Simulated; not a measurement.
# FeTi3O12Sr4, r2SCAN +U: a self-consistent calculation at fixed positions

Program: an electronic-structure code (development build), plane waves with its own PAW datasets. The cell is a crystal's, with a point defect. It was generated, and needn't be a real material.

## Input

Lengths are in Å, energies in eV and positions fractional. Keys for the starting density, mixing and convergence are left out.

```yaml
crystal:
  lattice:
    - [3.92588438, 3.92588438, 0.0]
    - [-3.92588438, 3.92588438, 0.0]
    - [0.0, 0.0, 7.85176875]
  atoms:
    - { symbol: Fe, position: [0.0, 0.0, 0.0], spin: 4.0 }
    - { symbol: Ti, position: [0.0, 0.0, 0.5] }
    - { symbol: Ti, position: [0.5, 0.5, 0.0] }
    - { symbol: Ti, position: [0.5, 0.5, 0.5] }
    - { symbol: O, position: [0.267784145, 0.732215855, 0.0] }
    - { symbol: O, position: [0.25, 0.75, 0.5] }
    - { symbol: O, position: [0.732215855, 0.267784145, 0.0] }
    - { symbol: O, position: [0.75, 0.25, 0.5] }
    - { symbol: O, position: [0.267784145, 0.267784145, 0.0] }
    - { symbol: O, position: [0.25, 0.25, 0.5] }
    - { symbol: O, position: [0.732215855, 0.732215855, 0.0] }
    - { symbol: O, position: [0.75, 0.75, 0.5] }
    - { symbol: O, position: [0.0, 0.0, 0.267784145] }
    - { symbol: O, position: [0.0, 0.0, 0.732215855] }
    - { symbol: O, position: [0.5, 0.5, 0.25] }
    - { symbol: O, position: [0.5, 0.5, 0.75] }
    - { symbol: Sr, position: [0.5, 0.0, 0.25] }
    - { symbol: Sr, position: [0.5, 0.0, 0.75] }
    - { symbol: Sr, position: [0.0, 0.5, 0.25] }
    - { symbol: Sr, position: [0.0, 0.5, 0.75] }
kpoints:
  mp_grid: { grid: [3, 3, 3], shift: [0.5, 0.5, 0.5] }
magnetization:
  spin_polarized: true
scf:
  occupations: { method: fermi_dirac, width: 0.0476 }
hamiltonian:
  pseudopotentials: { kind: paw }
  xc: r2scan
  hubbard:
    projectors: all-electron-ortho-atomic
    sites: [{ species: Fe, l: d, u_eff: 2.21 }]
basis:
  ecutwfc: 500
total_charge: -2
```

## Result

- Free energy: -33050.2872 eV per cell, -1652.5144 eV per atom (its zero depends on the PAW datasets)
- Energy extrapolated to zero smearing: -33050.2859 eV per cell
- Valence electrons: 166
- k-points at the start of the run: 14 (the crystal's symmetry wasn't imposed)
- Spin: collinear
- Total spin moment of the cell: about 4.0 μB

Electrons near each atom are the smooth valence density's integral over a sphere (radii in Å: Fe 1.40, Ti 1.40, O 0.95, Sr 1.40). The spheres may overlap, only waves up to 11 Å⁻¹ are summed, and the values aren't ionic charges. The spin moments are the program's own, from other spheres that don't overlap.

| Atom | Electrons | Spin moment, μB |
|---|---|---|
| Fe 1 | 15.62 | 3.48 |
| Ti 2 | 12.59 | 0.00 |
| Ti 3 | 13.13 | 0.01 |
| Ti 4 | 12.04 | -0.02 |
| O 5 | 5.82 | 0.05 |
| O 6 | 5.81 | 0.00 |
| O 7 | 5.82 | 0.05 |
| O 8 | 5.81 | 0.00 |
| O 9 | 5.82 | 0.05 |
| O 10 | 5.81 | 0.00 |
| O 11 | 5.82 | 0.05 |
| O 12 | 5.81 | 0.00 |
| O 13 | 5.81 | 0.04 |
| O 14 | 5.81 | 0.04 |
| O 15 | 5.81 | 0.00 |
| O 16 | 5.81 | 0.00 |
| Sr 17 | 8.07 | 0.00 |
| Sr 18 | 8.07 | 0.00 |
| Sr 19 | 8.07 | 0.00 |
| Sr 20 | 8.07 | 0.00 |

Eigenvalues of the Hubbard occupation matrices (spin up; spin down):

- Fe 1 3d: 0.99 0.99 0.99 0.99 1.00; 0.05 0.05 0.12 0.14 0.92

Long-wave Fourier components of the smooth valence density, as its integral over the cell times exp(-iG·r), in electrons:

| h k l | d, Å | Re | Im |
|---|---|---|---|
| 0 0 1 | 7.852 | 3.01 | 0.00 |
| 0 1 0 | 5.552 | 1.72 | 0.00 |
| 1 0 0 | 5.552 | 1.68 | 0.00 |
| 0 1 1 | 4.533 | 0.58 | 0.00 |
| 0 1 -1 | 4.533 | 0.58 | 0.00 |
| 1 0 1 | 4.533 | 0.55 | 0.00 |
| 1 0 -1 | 4.533 | 0.55 | 0.00 |
| 1 -1 0 | 3.926 | 35.4 | 0.00 |
| 1 1 0 | 3.926 | 35.4 | 0.00 |
| 0 0 2 | 3.926 | 35.4 | 0.00 |
| 1 -1 1 | 3.511 | 3.37 | 0.00 |
| 1 -1 -1 | 3.511 | 3.37 | 0.00 |
| 1 1 1 | 3.511 | 3.37 | 0.00 |
| 1 1 -1 | 3.511 | 3.37 | 0.00 |

This state isn't known to be the ground state.
